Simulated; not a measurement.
# Nb4P4, PBEsol: a self-consistent calculation at fixed positions

Program: an electronic-structure code (development build), plane waves with its own PAW datasets. The cell is strained, with displaced atoms. It was generated, and needn't be a real material.

## Input

Lengths are in Å, energies in eV and positions fractional. Keys for the starting density, mixing and convergence are left out.

```yaml
crystal:
  lattice:
    - [-1.465927, 1.482644, 5.862927]
    - [3.223936, 0.05975, 0.067882]
    - [0.119499, 6.832962, -0.228743]
  atoms:
    - { symbol: Nb, position: [0.995094, 0.013866, 0.028177] }
    - { symbol: Nb, position: [0.971141, 0.994474, 0.516642] }
    - { symbol: Nb, position: [0.471777, 0.201622, 0.625102] }
    - { symbol: Nb, position: [0.473437, 0.203082, 0.125035] }
    - { symbol: P, position: [0.997725, 0.43978, 0.258659] }
    - { symbol: P, position: [0.008772, 0.475728, 0.765163] }
    - { symbol: P, position: [0.520583, 0.737552, 0.888123] }
    - { symbol: P, position: [0.510742, 0.801748, 0.376315] }
kpoints:
  mp_grid: { grid: [3, 6, 3], shift: [0.0, 0.5, 0.5] }
magnetization:
  spin_polarized: false
scf:
  occupations: { method: fermi_dirac }
  lower_state_search: "off"
hamiltonian:
  pseudopotentials: { kind: paw }
  xc: pbesol
basis:
  ecutwfc: 420
```

## Result

- Free energy: -20942.3074 eV per cell, -2617.7884 eV per atom (its zero depends on the PAW datasets)
- Energy extrapolated to zero smearing: -20942.2364 eV per cell
- Valence electrons: 72
- k-points at the start of the run: 27
- Spin: not polarised

Electrons near each atom are the smooth valence density's integral over a sphere (radii in Å: Nb 1.40, P 1.39). The spheres may overlap, only waves up to 11 Å⁻¹ are summed, and the values aren't ionic charges.

| Atom | Electrons |
|---|---|
| Nb 1 | 11.88 |
| Nb 2 | 11.71 |
| Nb 3 | 11.69 |
| Nb 4 | 11.89 |
| P 5 | 5.47 |
| P 6 | 5.05 |
| P 7 | 5.16 |
| P 8 | 5.30 |

Long-wave Fourier components of the smooth valence density, as its integral over the cell times exp(-iG·r), in electrons:

| h k l | d, Å | Re | Im |
|---|---|---|---|
| 0 0 1 | 6.674 | 0.27 | -1.06 |
| 1 0 0 | 5.940 | 0.16 | -0.83 |
| 1 0 1 | 5.003 | 0.07 | -1.83 |
| 1 0 -1 | 4.028 | -0.01 | -0.65 |
| 0 0 2 | 3.337 | 10.7 | -14.4 |
| 1 0 2 | 3.220 | 6.90 | 8.51 |
| 0 1 0 | 3.142 | 15.3 | -11.4 |
| 1 -1 0 | 3.075 | 8.21 | -7.17 |
| 2 0 0 | 2.970 | 32.7 | 6.53 |
| 2 0 1 | 2.960 | 0.64 | -2.99 |
| 0 1 1 | 2.936 | -1.22 | -1.72 |
| 1 -1 1 | 2.827 | 0.83 | -0.11 |
| 1 -1 -1 | 2.760 | 0.11 | -0.07 |
| 0 1 -1 | 2.757 | -0.18 | 0.30 |

This state isn't known to be the ground state.
